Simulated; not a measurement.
# PdHgCl6Cs2, a composed functional: a self-consistent calculation at fixed positions

Program: an electronic-structure code (development build), plane waves with its own PAW datasets. The cell is a slab in vacuum. It was generated, and needn't be a real material.

## Input

Lengths are in Å, energies in eV and positions fractional. Keys for the starting density, mixing and convergence are left out.

```yaml
crystal:
  lattice:
    - [7.543555, 0.0, 0.0]
    - [3.768914, 6.397597, 0.0]
    - [0.0, 0.0, 21.65512081]
  atoms:
    - { symbol: Pd, position: [0.809791, 0.788285, 0.53244632], spin: 1.0 }
    - { symbol: Hg, position: [0.474501, 0.465477, 0.39251686] }
    - { symbol: Cl, position: [0.435228, 0.961931, 0.60748314] }
    - { symbol: Cl, position: [0.187758, 0.602466, 0.44999063] }
    - { symbol: Cs, position: [0.473614, 0.444612, 0.59750025] }
    - { symbol: Cs, position: [0.138331, 0.127706, 0.45931097] }
    - { symbol: Cl, position: [0.976473, 0.901326, 0.59156502] }
    - { symbol: Cl, position: [0.668419, 0.074788, 0.47269078] }
    - { symbol: Cl, position: [0.652932, 0.646658, 0.4685284] }
    - { symbol: Cl, position: [0.965858, 0.484262, 0.59104359] }
kpoints:
  mp_grid: { grid: [3, 3, 1], shift: [0.0, 0.0, 0.0] }
magnetization:
  spin_polarized: true
scf:
  occupations: { method: gaussian, width: 0.1375 }
hamiltonian:
  pseudopotentials: { kind: paw }
  xc: { exchange: r2scan, correlation: pbesol }
efield:
  axis: 3
  dipole_correction: true
  amplitude: 0.183
basis:
  ecutwfc: 500
```

## Result

- Free energy: -38758.1841 eV per cell, -3875.8184 eV per atom (its zero depends on the PAW datasets)
- Energy extrapolated to zero smearing: -38758.1841 eV per cell
- Valence electrons: 98
- k-points at the start of the run: 5
- Spin: collinear
- Total spin moment of the cell: about 0.0 μB

Electrons near each atom are the smooth valence density's integral over a sphere (radii in Å: Pd 1.40, Hg 1.40, Cl 1.28, Cs 1.40). The spheres may overlap, only waves up to 11 Å⁻¹ are summed, and the values aren't ionic charges. The spin moments are the program's own, from other spheres that don't overlap.

| Atom | Electrons | Spin moment, μB |
|---|---|---|
| Pd 1 | 17.31 | 0.35 |
| Hg 2 | 18.56 | -0.09 |
| Cl 3 | 6.08 | 0.33 |
| Cl 4 | 6.30 | -0.12 |
| Cs 5 | 6.68 | 0.00 |
| Cs 6 | 6.67 | 0.00 |
| Cl 7 | 6.27 | 0.00 |
| Cl 8 | 6.31 | 0.00 |
| Cl 9 | 6.25 | -0.01 |
| Cl 10 | 6.23 | 0.00 |

Long-wave Fourier components of the smooth valence density, as its integral over the cell times exp(-iG·r), in electrons:

| h k l | d, Å | Re | Im |
|---|---|---|---|
| 0 0 1 | 21.655 | -85.8 | 1.27 |
| 0 0 2 | 10.828 | 54.7 | -1.85 |
| 0 0 3 | 7.218 | -18.5 | 1.49 |
| 1 0 0 | 6.500 | -11.8 | 10.4 |
| 1 1 0 | 6.497 | 1.57 | 17.3 |
| 0 1 0 | 6.398 | -13.4 | 14.8 |
| 1 0 1 | 6.225 | 2.72 | -0.58 |
| 1 0 -1 | 6.225 | 12.5 | -22.0 |
| 1 1 1 | 6.223 | 2.97 | -28.6 |
| 1 1 -1 | 6.223 | 0.09 | -2.00 |
| 0 1 1 | 6.135 | 3.21 | -3.52 |
| 0 1 -1 | 6.135 | 15.8 | -26.0 |
| 1 0 2 | 5.573 | 11.4 | -3.87 |
| 1 0 -2 | 5.573 | -6.42 | 30.4 |

This state isn't known to be the ground state.
